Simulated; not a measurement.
# SbCrF4, a composed functional: a self-consistent calculation at fixed positions

Program: an electronic-structure code (development build), plane waves with its own PAW datasets. The cell is a known structure type with other elements put in, at an estimated volume. It was generated, and needn't be a real material.

## Input

Lengths are in Å, energies in eV and positions fractional. Keys for the starting density, mixing and convergence are left out.

```yaml
crystal:
  lattice:
    - [3.6263588, 0.0, 0.0]
    - [0.0, 3.6263588, 0.0]
    - [0.0, 0.0, 6.373555]
  atoms:
    - { symbol: Sb, position: [0.5, 0.5, 0.5] }
    - { symbol: Cr, position: [0.0, 0.0, 0.0], spin: 3.0 }
    - { symbol: F, position: [0.5, 0.0, 0.0] }
    - { symbol: F, position: [0.0, 0.5, 0.0] }
    - { symbol: F, position: [0.0, 0.0, 0.2737] }
    - { symbol: F, position: [0.0, 0.0, 0.7263] }
kpoints:
  mp_grid: { grid: [3, 3, 2], shift: [0, 0, 0] }
magnetization:
  spin_polarized: true
scf:
  occupations: { method: fermi_dirac }
hamiltonian:
  pseudopotentials: { kind: paw }
  xc:
    exchange: hjs_pbesol
    correlation: pbesol
    exx: { coeff: 0.343, omega: 0.251 }
basis:
  ecutwfc: 420
```

## Result

The hybrid ran on the mesh above. Its free energy and density were then corrected to a 5×5×3 mesh, by adding the change that a PBEsol run showed between the two meshes.

- Free energy: -13015.9108 eV per cell, -2169.3185 eV per atom (its zero depends on the PAW datasets)
- Valence electrons: 57
- k-points at the start of the run: 6
- Spin: collinear
- Total spin moment of the cell: about 1.3 μB

Electrons near each atom are the smooth valence density's integral over a sphere (radii in Å: Sb 1.40, Cr 1.40, F 0.96). The spheres may overlap, only waves up to 11 Å⁻¹ are summed, and the values aren't ionic charges. The spin moments are the program's own, from other spheres that don't overlap.

| Atom | Electrons | Spin moment, μB |
|---|---|---|
| Sb 1 | 12.62 | -0.89 |
| Cr 2 | 15.92 | 2.23 |
| F 3 | 6.89 | 0.03 |
| F 4 | 6.89 | 0.03 |
| F 5 | 6.82 | -0.06 |
| F 6 | 6.82 | -0.06 |

Long-wave Fourier components of the smooth valence density, as its integral over the cell times exp(-iG·r), in electrons:

| h k l | d, Å | Re | Im |
|---|---|---|---|
| 0 0 1 | 6.374 | 10.9 | 0.00 |
| 0 1 0 | 3.626 | 12.2 | 0.00 |
| 1 0 0 | 3.626 | 12.2 | 0.00 |
| 0 0 2 | 3.187 | 19.1 | 0.00 |
| 0 1 1 | 3.152 | 16.9 | 0.00 |
| 0 1 -1 | 3.152 | 16.9 | 0.00 |
| 1 0 1 | 3.152 | 16.9 | 0.00 |
| 1 0 -1 | 3.152 | 16.9 | 0.00 |
| 1 1 0 | 2.564 | 15.9 | 0.00 |
| 1 -1 0 | 2.564 | 15.9 | 0.00 |
| 0 1 2 | 2.394 | -8.49 | 0.00 |
| 0 1 -2 | 2.394 | -8.49 | 0.00 |
| 1 0 2 | 2.394 | -8.49 | 0.00 |
| 1 0 -2 | 2.394 | -8.49 | 0.00 |

This state isn't known to be the ground state.
